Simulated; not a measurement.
# MnSe, PBE: a self-consistent calculation at fixed positions

Program: an electronic-structure code (development build), plane waves with its own PAW datasets. The cell is a known structure type with other elements put in, then strained and with its atoms displaced. It was generated, and needn't be a real material.

## Input

Lengths are in Å, energies in eV and positions fractional. Keys for the starting density, mixing and convergence are left out.

```yaml
crystal:
  lattice:
    - [3.376866, 0.039039, 0.065273]
    - [0.039039, 3.287211, -0.009357]
    - [0.065273, -0.009357, 3.672599]
  atoms:
    - { symbol: Mn, position: [0.511943, 0.538182, 0.52265] }
    - { symbol: Se, position: [0.935589, 0.02541, 0.980487] }
kpoints:
  mp_grid: { grid: [5, 6, 5], shift: [0.0, 0.5, 0.0] }
magnetization:
  spin_polarized: false
scf:
  occupations: { method: fermi_dirac }
  lower_state_search: "off"
hamiltonian:
  pseudopotentials: { kind: paw }
  xc: pbe
basis:
  ecutwfc: 420
```

## Result

- Free energy: -9365.9071 eV per cell, -4682.9535 eV per atom (its zero depends on the PAW datasets)
- Energy extrapolated to zero smearing: -9365.8063 eV per cell
- Valence electrons: 31
- k-points at the start of the run: 75
- Spin: not polarised

Electrons near each atom are the smooth valence density's integral over a sphere (radii in Å: Mn 1.40, Se 1.40). The spheres may overlap, only waves up to 11 Å⁻¹ are summed, and the values aren't ionic charges.

| Atom | Electrons |
|---|---|
| Mn 1 | 13.88 |
| Se 2 | 14.80 |

Long-wave Fourier components of the smooth valence density, as its integral over the cell times exp(-iG·r), in electrons:

| h k l | d, Å | Re | Im |
|---|---|---|---|
| 0 0 1 | 3.671 | 0.64 | 3.15 |
| 1 0 0 | 3.374 | -0.34 | 5.45 |
| 0 1 0 | 3.287 | 0.73 | 0.77 |
| 1 0 1 | 2.532 | 17.3 | 2.78 |
| 0 1 -1 | 2.456 | 17.9 | -3.46 |
| 0 1 1 | 2.441 | 17.6 | -3.71 |
| 1 0 -1 | 2.439 | 17.9 | 3.18 |
| 1 1 0 | 2.383 | 17.2 | -0.55 |
| 1 -1 0 | 2.327 | 16.1 | 6.17 |
| 1 1 1 | 2.019 | 0.48 | 6.16 |
| 1 -1 1 | 1.993 | -1.53 | 4.72 |
| 1 1 -1 | 1.979 | 0.26 | 2.21 |
| 1 -1 -1 | 1.939 | -0.17 | 1.00 |
| 0 0 2 | 1.835 | 13.5 | -0.23 |

This state isn't known to be the ground state.
